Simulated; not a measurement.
# BaSnAg2Se4, PBE: a self-consistent calculation at fixed positions

Program: an electronic-structure code (development build), plane waves with its own PAW datasets. The cell is strained, with displaced atoms. It was generated, and needn't be a real material.

## Input

Lengths are in Å, energies in eV and positions fractional. Keys for the starting density, mixing and convergence are left out.

```yaml
crystal:
  lattice:
    - [-3.500625, 3.867608, 4.240771]
    - [3.486658, -3.876339, 4.236705]
    - [3.446074, 3.824582, -4.248625]
  atoms:
    - { symbol: Ba, position: [0.04282, 0.978436, 0.0187] }
    - { symbol: Sn, position: [0.537297, 0.557581, 0.122938] }
    - { symbol: Ag, position: [0.631562, 0.14954, 0.4849] }
    - { symbol: Ag, position: [0.272557, 0.831166, 0.488024] }
    - { symbol: Se, position: [0.52315, 0.558249, 0.433438] }
    - { symbol: Se, position: [0.174156, 0.187567, 0.631643] }
    - { symbol: Se, position: [0.468834, 0.866029, 0.03806] }
    - { symbol: Se, position: [0.858779, 0.442517, 0.004515] }
kpoints:
  mp_grid: { grid: [3, 4, 4], shift: [0.5, 0.5, 0.0] }
magnetization:
  spin_polarized: false
scf:
  occupations: { method: gaussian, width: 0.2472 }
  lower_state_search: "off"
hamiltonian:
  pseudopotentials: { kind: paw }
  xc: pbe
basis:
  ecutwfc: 420
```

## Result

- Free energy: -49034.6166 eV per cell, -6129.3271 eV per atom (its zero depends on the PAW datasets)
- Energy extrapolated to zero smearing: -49034.6166 eV per cell
- Valence electrons: 126
- k-points at the start of the run: 24
- Spin: not polarised

Electrons near each atom are the smooth valence density's integral over a sphere (radii in Å: Ba 1.40, Sn 1.40, Ag 1.40, Se 1.40). The spheres may overlap, only waves up to 11 Å⁻¹ are summed, and the values aren't ionic charges.

| Atom | Electrons |
|---|---|
| Ba 1 | 7.33 |
| Sn 2 | 12.64 |
| Ag 3 | 18.13 |
| Ag 4 | 18.04 |
| Se 5 | 15.41 |
| Se 6 | 15.02 |
| Se 7 | 15.24 |
| Se 8 | 14.98 |

Long-wave Fourier components of the smooth valence density, as its integral over the cell times exp(-iG·r), in electrons:

| h k l | d, Å | Re | Im |
|---|---|---|---|
| 0 1 -1 | 5.702 | -31.6 | -0.39 |
| 1 0 0 | 5.691 | -30.8 | -5.78 |
| 1 0 -1 | 5.375 | 4.56 | -2.38 |
| 0 1 0 | 5.357 | 2.36 | 3.49 |
| 1 -1 0 | 5.187 | -10.2 | -3.31 |
| 0 0 1 | 5.112 | -12.8 | -10.4 |
| 1 1 -1 | 4.239 | -17.1 | -4.30 |
| 1 -1 1 | 3.846 | 1.28 | 5.81 |
| 1 -1 -1 | 3.466 | -3.12 | 1.41 |
| 2 0 -1 | 3.284 | 22.3 | 46.3 |
| 0 2 -1 | 3.280 | 22.9 | 43.0 |
| 1 1 -2 | 3.269 | 31.5 | -30.3 |
| 1 1 0 | 3.257 | 17.3 | -35.5 |
| 1 -2 1 | 3.143 | 19.5 | 21.9 |

This state isn't known to be the ground state.
